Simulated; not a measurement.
# Pt4C8Ce4, r2SCAN: a self-consistent calculation at fixed positions

Program: an electronic-structure code (development build), plane waves with its own PAW datasets. The cell is a known structure type with other elements put in, at an estimated volume. It was generated, and needn't be a real material.

## Input

Lengths are in Å, energies in eV and positions fractional. Keys for the starting density, mixing and convergence are left out.

```yaml
crystal:
  lattice:
    - [3.976949, 0.0, 0.0]
    - [0.0, 3.976949, 0.0]
    - [0.0, 0.0, 15.463943]
  atoms:
    - { symbol: Pt, position: [0.148, 0.1533, 0.594] }
    - { symbol: Pt, position: [0.8467, 0.148, 0.344] }
    - { symbol: Pt, position: [0.852, 0.8467, 0.094] }
    - { symbol: Pt, position: [0.1533, 0.852, 0.844] }
    - { symbol: C, position: [0.145, 0.165, 0.4605] }
    - { symbol: C, position: [0.835, 0.145, 0.2105] }
    - { symbol: C, position: [0.855, 0.835, 0.9605] }
    - { symbol: C, position: [0.165, 0.855, 0.7105] }
    - { symbol: C, position: [0.15, 0.647, 0.637] }
    - { symbol: C, position: [0.353, 0.15, 0.387] }
    - { symbol: C, position: [0.85, 0.353, 0.137] }
    - { symbol: C, position: [0.647, 0.85, 0.887] }
    - { symbol: Ce, position: [0.3485, 0.3517, 0.0] }
    - { symbol: Ce, position: [0.6483, 0.3485, 0.75] }
    - { symbol: Ce, position: [0.6515, 0.6483, 0.5] }
    - { symbol: Ce, position: [0.3517, 0.6515, 0.25] }
kpoints:
  mp_grid: { grid: [5, 5, 2], shift: [0.0, 0.0, 0.5] }
magnetization:
  spin_polarized: false
scf:
  occupations: { method: fermi_dirac }
  lower_state_search: standard
hamiltonian:
  pseudopotentials: { kind: paw }
  xc: r2scan
basis:
  ecutwfc: 500
```

## Result

- Free energy: -78523.1104 eV per cell, -4907.6944 eV per atom (its zero depends on the PAW datasets)
- Energy extrapolated to zero smearing: -78522.6430 eV per cell
- Valence electrons: 152
- k-points at the start of the run: 7
- Spin: not polarised

Electrons near each atom are the smooth valence density's integral over a sphere (radii in Å: Pt 1.40, C 1.06, Ce 1.40). The spheres may overlap, only waves up to 11 Å⁻¹ are summed, and the values aren't ionic charges.

| Atom | Electrons |
|---|---|
| Pt 1 | 17.44 |
| Pt 2 | 17.44 |
| Pt 3 | 17.44 |
| Pt 4 | 17.44 |
| C 5 | 4.17 |
| C 6 | 4.17 |
| C 7 | 4.17 |
| C 8 | 4.17 |
| C 9 | 4.16 |
| C 10 | 4.16 |
| C 11 | 4.16 |
| C 12 | 4.16 |
| Ce 13 | 9.29 |
| Ce 14 | 9.29 |
| Ce 15 | 9.29 |
| Ce 16 | 9.29 |

Long-wave Fourier components of the smooth valence density, as its integral over the cell times exp(-iG·r), in electrons:

| h k l | d, Å | Re | Im |
|---|---|---|---|
| 0 1 0 | 3.977 | 21.9 | 0.00 |
| 1 0 0 | 3.977 | 21.9 | 0.00 |
| 0 0 4 | 3.866 | -16.4 | -24.1 |
| 0 1 1 | 3.852 | -6.98 | 23.5 |
| 0 1 -1 | 3.852 | 6.98 | 23.5 |
| 1 0 1 | 3.852 | 23.5 | 6.98 |
| 1 0 -1 | 3.852 | -23.5 | 6.98 |
| 0 1 2 | 3.537 | 0.01 | 6.70 |
| 0 1 -2 | 3.537 | 0.01 | -6.70 |
| 1 0 2 | 3.537 | -0.01 | -6.70 |
| 1 0 -2 | 3.537 | -0.01 | 6.70 |
| 0 1 3 | 3.149 | 1.31 | -22.5 |
| 0 1 -3 | 3.149 | -1.31 | -22.5 |
| 1 0 3 | 3.149 | 22.5 | 1.31 |

This state isn't known to be the ground state.
